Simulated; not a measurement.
# Ba2Ti2O6, r2SCAN +U: a self-consistent calculation at fixed positions

Program: an electronic-structure code (development build), plane waves with its own PAW datasets. The cell matches entry 9014756 of the Crystallography Open Database, at 1.038 times its volume per atom.

## Input

Lengths are in Å, energies in eV and positions fractional. Keys for the starting density, mixing and convergence are left out.

```yaml
crystal:
  lattice:
    - [4.06402843, 4.05355059, 0.0]
    - [0.02093545, 4.06399806, 4.05353034]
    - [4.06402843, 0.01044748, 4.05353034]
  atoms:
    - { symbol: Ba, position: [0.0, 0.0, 0.0] }
    - { symbol: Ba, position: [0.5, 0.5, 0.5] }
    - { symbol: Ti, position: [0.243, 0.243, 0.243] }
    - { symbol: Ti, position: [0.743, 0.743, 0.743] }
    - { symbol: O, position: [0.49915, 0.00925, 0.00925] }
    - { symbol: O, position: [0.99915, 0.50925, 0.50925] }
    - { symbol: O, position: [0.00925, 0.49915, 0.00925] }
    - { symbol: O, position: [0.50925, 0.99915, 0.50925] }
    - { symbol: O, position: [0.00925, 0.00925, 0.49915] }
    - { symbol: O, position: [0.50925, 0.50925, 0.99915] }
kpoints:
  mp_grid: { grid: [4, 4, 4], shift: [0.0, 0.0, 0.0] }
magnetization:
  spin_polarized: true
scf:
  occupations: { method: methfessel_paxton, width: 0.0455 }
hamiltonian:
  pseudopotentials: { kind: paw }
  xc: r2scan
  hubbard:
    projectors: all-electron-ortho-atomic
    sites: [{ species: Ti, l: d, u_eff: 4.07 }]
basis:
  ecutwfc: 500
```

## Result

- Free energy: -20360.7214 eV per cell, -2036.0721 eV per atom (its zero depends on the PAW datasets)
- Energy extrapolated to zero smearing: -20360.7214 eV per cell
- Valence electrons: 80
- k-points at the start of the run: 13
- Spin: collinear, with every site's spin moment under 0.01 μB

Electrons near each atom are the smooth valence density's integral over a sphere (radii in Å: Ba 1.40, Ti 1.40, O 0.95). The spheres may overlap, only waves up to 11 Å⁻¹ are summed, and the values aren't ionic charges.

| Atom | Electrons |
|---|---|
| Ba 1 | 7.41 |
| Ba 2 | 7.41 |
| Ti 3 | 11.58 |
| Ti 4 | 11.58 |
| O 5 | 5.75 |
| O 6 | 5.75 |
| O 7 | 5.75 |
| O 8 | 5.75 |
| O 9 | 5.75 |
| O 10 | 5.75 |

Long-wave Fourier components of the smooth valence density, as its integral over the cell times exp(-iG·r), in electrons:

| h k l | d, Å | Re | Im |
|---|---|---|---|
| 1 0 1 | 4.053 | -16.9 | -1.66 |
| 0 1 1 | 4.053 | -16.9 | -1.66 |
| 1 1 0 | 4.053 | -16.9 | -1.66 |
| 1 1 2 | 2.870 | 11.0 | 4.55 |
| 1 2 1 | 2.870 | 11.0 | 4.55 |
| 2 1 1 | 2.870 | 11.0 | 4.55 |
| 1 0 -1 | 2.863 | 11.0 | 0.00 |
| 0 1 -1 | 2.863 | 11.0 | 0.00 |
| 1 -1 0 | 2.863 | 11.0 | 0.00 |
| 2 2 2 | 2.346 | 14.5 | -8.03 |
| 0 0 2 | 2.338 | 14.6 | -2.69 |
| 2 0 0 | 2.338 | 14.6 | -2.69 |
| 0 2 0 | 2.338 | 14.6 | -2.69 |
| 2 0 2 | 2.027 | 29.9 | -1.12 |

This state isn't known to be the ground state.
